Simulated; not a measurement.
# H, a composed functional: a self-consistent calculation at fixed positions

Program: an electronic-structure code (development build), plane waves with its own PAW datasets. The system is an isolated atom, molecule or cluster in a periodic box.

## Input

Lengths are in Å, energies in eV and positions fractional. Keys for the starting density, mixing and convergence are left out.

```yaml
crystal:
  lattice:
    - [7.672105, 0.0, 0.0]
    - [0.0, 7.672105, 0.0]
    - [0.0, 0.0, 7.672105]
  atoms:
    - { symbol: H, position: [0.5, 0.5, 0.5], spin: 1.0 }
kpoints:
  mp_grid: { grid: [1, 1, 1], shift: [0.0, 0.0, 0.0] }
magnetization:
  spin_polarized: true
scf:
  occupations: { method: gaussian, width: 0.0406 }
hamiltonian:
  pseudopotentials: { kind: paw }
  xc: { exchange: { slater: 0.1, rpbe: 0.9 }, correlation: vwn5 }
basis:
  ecutwfc: 420
```

## Result

- Free energy: -14.0726 eV per cell, -14.0726 eV per atom (its zero depends on the PAW datasets)
- Energy extrapolated to zero smearing: -14.0726 eV per cell
- Valence electrons: 1
- k-points at the start of the run: 1
- Spin: collinear
- Total spin moment of the cell: about 1.0 μB

Electrons near each atom are the smooth valence density's integral over a sphere (radii in Å: H 0.66). The spheres may overlap, only waves up to 11 Å⁻¹ are summed, and the values aren't ionic charges. The spin moments are the program's own, from other spheres that don't overlap.

| Atom | Electrons | Spin moment, μB |
|---|---|---|
| H 1 | 0.45 | 1.00 |

Long-wave Fourier components of the smooth valence density, as its integral over the cell times exp(-iG·r), in electrons:

| h k l | d, Å | Re | Im |
|---|---|---|---|
| 0 0 1 | 7.672 | -0.91 | 0.00 |
| 0 1 0 | 7.672 | -0.91 | 0.00 |
| 1 0 0 | 7.672 | -0.91 | 0.00 |
| 0 1 1 | 5.425 | 0.83 | 0.00 |
| 0 1 -1 | 5.425 | 0.83 | 0.00 |
| 1 0 1 | 5.425 | 0.83 | 0.00 |
| 1 0 -1 | 5.425 | 0.83 | 0.00 |
| 1 1 0 | 5.425 | 0.83 | 0.00 |
| 1 -1 0 | 5.425 | 0.83 | 0.00 |
| 1 1 1 | 4.429 | -0.76 | 0.00 |
| 1 1 -1 | 4.429 | -0.76 | 0.00 |
| 1 -1 1 | 4.429 | -0.76 | 0.00 |
| 1 -1 -1 | 4.429 | -0.76 | 0.00 |
| 0 0 2 | 3.836 | 0.70 | 0.00 |

This state isn't known to be the ground state.
